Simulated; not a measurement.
# Cr2O2S4Nd2, PBE: a self-consistent calculation at fixed positions

Program: an electronic-structure code (development build), plane waves with its own PAW datasets. The cell is strained, with displaced atoms. It was generated, and needn't be a real material.

## Input

Lengths are in Å, energies in eV and positions fractional. Keys for the starting density, mixing and convergence are left out.

```yaml
crystal:
  lattice:
    - [0.083461, -0.042427, 3.680292]
    - [-0.107582, -7.796643, 0.091838]
    - [5.865955, 0.077042, 1.970113]
  atoms:
    - { symbol: Cr, position: [0.493275, 0.490265, 0.994278] }
    - { symbol: Cr, position: [0.98769, 0.008736, 0.974269] }
    - { symbol: O, position: [0.802932, 0.949756, 0.339585] }
    - { symbol: O, position: [0.136418, 0.073361, 0.67776] }
    - { symbol: S, position: [0.557817, 0.806312, 0.909858] }
    - { symbol: S, position: [0.458336, 0.193383, 0.085735] }
    - { symbol: Nd, position: [0.260608, 0.796806, 0.46789] }
    - { symbol: Nd, position: [0.736231, 0.206667, 0.519871] }
    - { symbol: S, position: [0.807528, 0.533264, 0.31554] }
    - { symbol: S, position: [0.121532, 0.487942, 0.727825] }
kpoints:
  mp_grid: { grid: [5, 3, 3], shift: [0.0, 0.0, 0.0] }
magnetization:
  spin_polarized: false
scf:
  occupations: { method: fermi_dirac }
  lower_state_search: "off"
hamiltonian:
  pseudopotentials: { kind: paw }
  xc: pbe
basis:
  ecutwfc: 420
```

## Result

- Free energy: -26168.4766 eV per cell, -2616.8477 eV per atom (its zero depends on the PAW datasets)
- Energy extrapolated to zero smearing: -26167.7826 eV per cell
- Valence electrons: 92
- k-points at the start of the run: 23
- Spin: not polarised

Electrons near each atom are the smooth valence density's integral over a sphere (radii in Å: Cr 1.40, O 0.95, S 1.32, Nd 1.40). The spheres may overlap, only waves up to 11 Å⁻¹ are summed, and the values aren't ionic charges.

| Atom | Electrons |
|---|---|
| Cr 1 | 13.25 |
| Cr 2 | 13.83 |
| O 3 | 5.69 |
| O 4 | 5.74 |
| S 5 | 5.36 |
| S 6 | 5.44 |
| Nd 7 | 11.57 |
| Nd 8 | 11.61 |
| S 9 | 5.35 |
| S 10 | 5.38 |

Long-wave Fourier components of the smooth valence density, as its integral over the cell times exp(-iG·r), in electrons:

| h k l | d, Å | Re | Im |
|---|---|---|---|
| 0 1 0 | 7.792 | 10.6 | -1.63 |
| 0 0 1 | 5.818 | 2.96 | 2.34 |
| 0 1 -1 | 4.734 | -9.20 | -2.22 |
| 0 1 1 | 4.593 | -1.87 | -0.55 |
| 0 2 0 | 3.896 | 15.5 | -1.52 |
| 1 0 1 | 3.553 | 1.25 | 2.86 |
| 1 0 0 | 3.461 | 0.91 | 2.47 |
| 0 2 -1 | 3.285 | 19.4 | -1.56 |
| 1 1 1 | 3.250 | 8.84 | 3.10 |
| 1 -1 1 | 3.216 | 25.9 | 3.48 |
| 1 1 0 | 3.201 | 26.4 | 0.96 |
| 0 2 1 | 3.191 | 25.8 | 2.50 |
| 1 -1 0 | 3.126 | 10.1 | 2.00 |
| 0 0 2 | 2.909 | 23.3 | 6.28 |

This state isn't known to be the ground state.
